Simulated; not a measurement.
# B2Sn5Rh6, r2SCAN: a self-consistent calculation at fixed positions

Program: an electronic-structure code (development build), plane waves with its own PAW datasets. The cell is strained, with displaced atoms. It was generated, and needn't be a real material.

## Input

Lengths are in Å, energies in eV and positions fractional. Keys for the starting density, mixing and convergence are left out.

```yaml
crystal:
  lattice:
    - [3.24876, 5.690239, 0.039281]
    - [-3.365421, 5.757594, 0.022303]
    - [0.01445, 0.030262, 5.826115]
  atoms:
    - { symbol: B, position: [0.97511, 0.985912, 0.469924] }
    - { symbol: Sn, position: [0.010417, 0.606477, 0.023386] }
    - { symbol: Sn, position: [0.615254, 0.39887, 0.999381] }
    - { symbol: Sn, position: [0.404699, 0.993592, 0.979678] }
    - { symbol: B, position: [0.065379, 0.969575, 0.986041] }
    - { symbol: Sn, position: [0.302008, 0.352652, 0.48014] }
    - { symbol: Sn, position: [0.6613, 0.705359, 0.493033] }
    - { symbol: Rh, position: [0.251488, 0.734073, 0.25124] }
    - { symbol: Rh, position: [0.766791, 0.004285, 0.727726] }
    - { symbol: Rh, position: [0.007167, 0.256997, 0.229293] }
    - { symbol: Rh, position: [0.275787, 0.737917, 0.716617] }
    - { symbol: Rh, position: [0.727544, 0.983637, 0.290034] }
    - { symbol: Rh, position: [0.01001, 0.235506, 0.75053] }
kpoints:
  mp_grid: { grid: [3, 3, 3], shift: [0.5, 0.5, 0.5] }
magnetization:
  spin_polarized: false
scf:
  occupations: { method: fermi_dirac, width: 0.0353 }
  lower_state_search: "off"
hamiltonian:
  pseudopotentials: { kind: paw }
  xc: r2scan
basis:
  ecutwfc: 500
```

## Result

- Free energy: -69001.3130 eV per cell, -5307.7933 eV per atom (its zero depends on the PAW datasets)
- Energy extrapolated to zero smearing: -69001.3051 eV per cell
- Valence electrons: 178
- k-points at the start of the run: 14
- Spin: not polarised

Electrons near each atom are the smooth valence density's integral over a sphere (radii in Å: B 1.15, Sn 1.40, Rh 1.40). The spheres may overlap, only waves up to 11 Å⁻¹ are summed, and the values aren't ionic charges.

| Atom | Electrons |
|---|---|
| B 1 | 3.20 |
| Sn 2 | 12.36 |
| Sn 3 | 12.31 |
| Sn 4 | 12.40 |
| B 5 | 3.04 |
| Sn 6 | 12.22 |
| Sn 7 | 12.32 |
| Rh 8 | 16.62 |
| Rh 9 | 16.55 |
| Rh 10 | 16.44 |
| Rh 11 | 16.46 |
| Rh 12 | 16.68 |
| Rh 13 | 16.44 |

Long-wave Fourier components of the smooth valence density, as its integral over the cell times exp(-iG·r), in electrons:

| h k l | d, Å | Re | Im |
|---|---|---|---|
| 0 0 1 | 5.826 | 4.52 | -2.27 |
| 0 1 0 | 5.777 | 15.2 | 4.41 |
| 1 1 0 | 5.723 | 10.8 | 0.41 |
| 1 0 0 | 5.676 | 14.4 | -2.95 |
| 1 1 1 | 4.104 | 9.16 | -1.40 |
| 0 1 1 | 4.104 | 0.21 | -0.20 |
| 0 1 -1 | 4.101 | -4.42 | -11.3 |
| 1 0 1 | 4.085 | 4.47 | -2.99 |
| 1 1 -1 | 4.061 | 0.08 | -15.4 |
| 1 0 -1 | 4.046 | 5.71 | -1.28 |
| 1 2 0 | 3.334 | -20.6 | 23.0 |
| 1 -1 0 | 3.307 | -13.8 | 36.2 |
| 2 1 0 | 3.276 | -15.4 | -25.7 |
| 0 0 2 | 2.913 | -18.8 | -1.42 |

This state isn't known to be the ground state.
